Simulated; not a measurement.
# Pb4InYb, PBE: a self-consistent calculation at fixed positions

Program: an electronic-structure code (development build), plane waves with its own PAW datasets. The cell is a known structure type with other elements put in, then strained and with its atoms displaced. It was generated, and needn't be a real material.

## Input

Lengths are in Å, energies in eV and positions fractional. Keys for the starting density, mixing and convergence are left out.

```yaml
crystal:
  lattice:
    - [0.020832, 4.408759, 4.408573]
    - [4.434576, 0.009826, 4.419579]
    - [4.434972, 4.420161, 0.00943]
  atoms:
    - { symbol: Pb, position: [0.713683, 0.641376, 0.576739], spin: 0.0 }
    - { symbol: Pb, position: [0.110549, 0.658686, 0.575861], spin: 0.0 }
    - { symbol: Pb, position: [0.693247, 0.652472, 0.130789], spin: 0.0 }
    - { symbol: Pb, position: [0.632782, 0.122736, 0.661204], spin: 0.0 }
    - { symbol: In, position: [0.951022, 0.051015, 0.018066], spin: 0.0 }
    - { symbol: Yb, position: [0.342233, 0.25002, 0.220295], spin: 1.0 }
kpoints:
  mp_grid: { grid: [4, 4, 4], shift: [0.0, 0.0, 0.0] }
magnetization:
  spin_polarized: true
scf:
  occupations: { method: fermi_dirac, width: 0.0192 }
hamiltonian:
  pseudopotentials: { kind: paw }
  xc: pbe
basis:
  ecutwfc: 420
```

## Result

- Free energy: -67016.3045 eV per cell, -11169.3841 eV per atom (its zero depends on the PAW datasets)
- Energy extrapolated to zero smearing: -67016.3013 eV per cell
- Valence electrons: 93
- k-points at the start of the run: 36
- Spin: collinear, with every site's spin moment under 0.01 μB

Electrons near each atom are the smooth valence density's integral over a sphere (radii in Å: Pb 1.40, In 1.40, Yb 1.40). The spheres may overlap, only waves up to 11 Å⁻¹ are summed, and the values aren't ionic charges.

| Atom | Electrons |
|---|---|
| Pb 1 | 12.29 |
| Pb 2 | 12.24 |
| Pb 3 | 12.16 |
| Pb 4 | 12.12 |
| In 5 | 11.39 |
| Yb 6 | 21.98 |

Long-wave Fourier components of the smooth valence density, as its integral over the cell times exp(-iG·r), in electrons:

| h k l | d, Å | Re | Im |
|---|---|---|---|
| 1 1 1 | 5.113 | 1.70 | 5.99 |
| 0 0 1 | 5.098 | -3.58 | -9.89 |
| 0 1 0 | 5.098 | -1.37 | -4.70 |
| 1 0 0 | 5.081 | -6.52 | 8.10 |
| 0 1 1 | 4.424 | -3.02 | -8.03 |
| 1 0 1 | 4.410 | -13.1 | 8.25 |
| 1 1 0 | 4.409 | -16.9 | 14.4 |
| 1 1 2 | 3.131 | 23.9 | 0.03 |
| 1 2 1 | 3.130 | 21.2 | -10.3 |
| 0 1 -1 | 3.119 | 22.8 | -12.5 |
| 2 1 1 | 3.117 | 16.0 | -17.6 |
| 1 0 -1 | 3.116 | 17.0 | -8.28 |
| 1 -1 0 | 3.116 | 19.5 | -11.8 |
| 1 2 2 | 2.673 | 2.36 | -33.5 |

This state isn't known to be the ground state.
